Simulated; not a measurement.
# Zn2Cl4, a composed functional +U: a self-consistent calculation at fixed positions

Program: an electronic-structure code (development build), plane waves with its own PAW datasets. The cell is strained, with displaced atoms. It was generated, and needn't be a real material.

## Input

Lengths are in Å, energies in eV and positions fractional. Keys for the starting density, mixing and convergence are left out.

```yaml
crystal:
  lattice:
    - [3.660524, 0.012299, -0.055373]
    - [0.012299, 3.650537, 0.024825]
    - [-0.159684, 0.071589, 10.35131]
  atoms:
    - { symbol: Zn, position: [0.960144, 0.019563, 0.016392] }
    - { symbol: Zn, position: [0.49867, 0.470328, 0.502029] }
    - { symbol: Cl, position: [0.984814, 0.462936, 0.146421] }
    - { symbol: Cl, position: [0.970874, 0.564088, 0.620905] }
    - { symbol: Cl, position: [0.406303, 0.98756, 0.374572] }
    - { symbol: Cl, position: [0.543272, 0.005334, 0.856443] }
kpoints:
  mp_grid: { grid: [5, 5, 2], shift: [0.0, 0.5, 0.5] }
magnetization:
  spin_polarized: false
scf:
  occupations: { method: fermi_dirac }
  lower_state_search: "off"
hamiltonian:
  pseudopotentials: { kind: paw }
  xc: { exchange: rpbe, correlation: pbe }
  hubbard:
    projectors: all-electron-ortho-atomic
    sites: [{ species: Zn, l: d, u_eff: 5.42 }]
basis:
  ecutwfc: 420
```

## Result

- Free energy: -10987.8542 eV per cell, -1831.3090 eV per atom (its zero depends on the PAW datasets)
- Energy extrapolated to zero smearing: -10987.8542 eV per cell
- Valence electrons: 52
- k-points at the start of the run: 25
- Spin: not polarised

Electrons near each atom are the smooth valence density's integral over a sphere (radii in Å: Zn 1.40, Cl 1.28). The spheres may overlap, only waves up to 11 Å⁻¹ are summed, and the values aren't ionic charges.

| Atom | Electrons |
|---|---|
| Zn 1 | 11.37 |
| Zn 2 | 11.57 |
| Cl 3 | 6.31 |
| Cl 4 | 6.34 |
| Cl 5 | 6.30 |
| Cl 6 | 6.23 |

Eigenvalues of the Hubbard occupation matrices (for one spin):

- Zn 1 3d: 1.00 1.00 1.00 1.00 1.00
- Zn 2 3d: 1.00 1.00 1.00 1.00 1.00

Long-wave Fourier components of the smooth valence density, as its integral over the cell times exp(-iG·r), in electrons:

| h k l | d, Å | Re | Im |
|---|---|---|---|
| 0 0 1 | 10.347 | -1.43 | -1.20 |
| 0 0 2 | 5.173 | 17.8 | -2.21 |
| 1 0 0 | 3.659 | 0.51 | 2.25 |
| 0 1 0 | 3.650 | 0.53 | -1.96 |
| 1 0 -1 | 3.483 | 19.6 | 6.50 |
| 0 1 1 | 3.457 | 15.9 | -1.71 |
| 0 0 3 | 3.449 | -2.47 | -1.91 |
| 0 1 -1 | 3.427 | 19.1 | -1.39 |
| 1 0 1 | 3.417 | 14.4 | 2.17 |
| 1 0 -2 | 3.031 | -2.82 | 16.5 |
| 0 1 2 | 3.002 | -0.04 | 9.87 |
| 0 1 -2 | 2.963 | -0.31 | -14.0 |
| 1 0 2 | 2.945 | 1.98 | -12.6 |
| 1 1 0 | 2.593 | 5.19 | 1.30 |

This state isn't known to be the ground state.
